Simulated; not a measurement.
# Y2Cd2, r2SCAN: a self-consistent calculation at fixed positions

Program: an electronic-structure code (development build), plane waves with its own PAW datasets. The cell is a known structure type with other elements put in, at an estimated volume. It was generated, and needn't be a real material.

## Input

Lengths are in Å, energies in eV and positions fractional. Keys for the starting density, mixing and convergence are left out.

```yaml
crystal:
  lattice:
    - [3.15378, 0.0, 0.0]
    - [0.0, 3.15378, 0.0]
    - [0.0, 0.0, 9.724155]
  atoms:
    - { symbol: "Y", position: [0.0, 0.5, 0.608] }
    - { symbol: "Y", position: [0.5, 0.0, 0.392] }
    - { symbol: Cd, position: [0.0, 0.5, 0.13] }
    - { symbol: Cd, position: [0.5, 0.0, 0.87] }
kpoints:
  mp_grid: { grid: [6, 6, 2], shift: [0.0, 0.0, 0.5] }
magnetization:
  spin_polarized: false
scf:
  occupations: { method: fermi_dirac }
  lower_state_search: "off"
hamiltonian:
  pseudopotentials: { kind: paw }
  xc: r2scan
basis:
  ecutwfc: 500
```

## Result

- Free energy: -24255.0467 eV per cell, -6063.7617 eV per atom (its zero depends on the PAW datasets)
- Energy extrapolated to zero smearing: -24254.9932 eV per cell
- Valence electrons: 62
- k-points at the start of the run: 10
- Spin: not polarised

Electrons near each atom are the smooth valence density's integral over a sphere (radii in Å: Y 1.40, Cd 1.40). The spheres may overlap, only waves up to 11 Å⁻¹ are summed, and the values aren't ionic charges.

| Atom | Electrons |
|---|---|
| Y 1 | 9.18 |
| Y 2 | 9.18 |
| Cd 3 | 18.70 |
| Cd 4 | 18.70 |

Long-wave Fourier components of the smooth valence density, as the integral over the cell of the density times exp(-iG·r), in electrons:

| h k l | d, Å | Re | Im |
|---|---|---|---|
| 0 0 1 | 9.724 | 10.4 | 0.00 |
| 0 0 2 | 4.862 | 1.35 | 0.00 |
| 0 0 3 | 3.241 | -16.8 | 0.00 |
| 0 1 1 | 3.000 | 0.00 | 13.1 |
| 0 1 -1 | 3.000 | 0.00 | -13.1 |
| 1 0 1 | 3.000 | 0.00 | -13.1 |
| 1 0 -1 | 3.000 | 0.00 | 13.1 |
| 0 1 2 | 2.646 | 0.00 | 33.2 |
| 0 1 -2 | 2.646 | 0.00 | -33.2 |
| 1 0 2 | 2.646 | 0.00 | -33.2 |
| 1 0 -2 | 2.646 | 0.00 | 33.2 |
| 0 0 4 | 2.431 | -29.9 | 0.00 |
| 0 1 3 | 2.260 | 0.00 | 7.10 |
| 0 1 -3 | 2.260 | 0.00 | -7.10 |

This state isn't known to be the ground state.
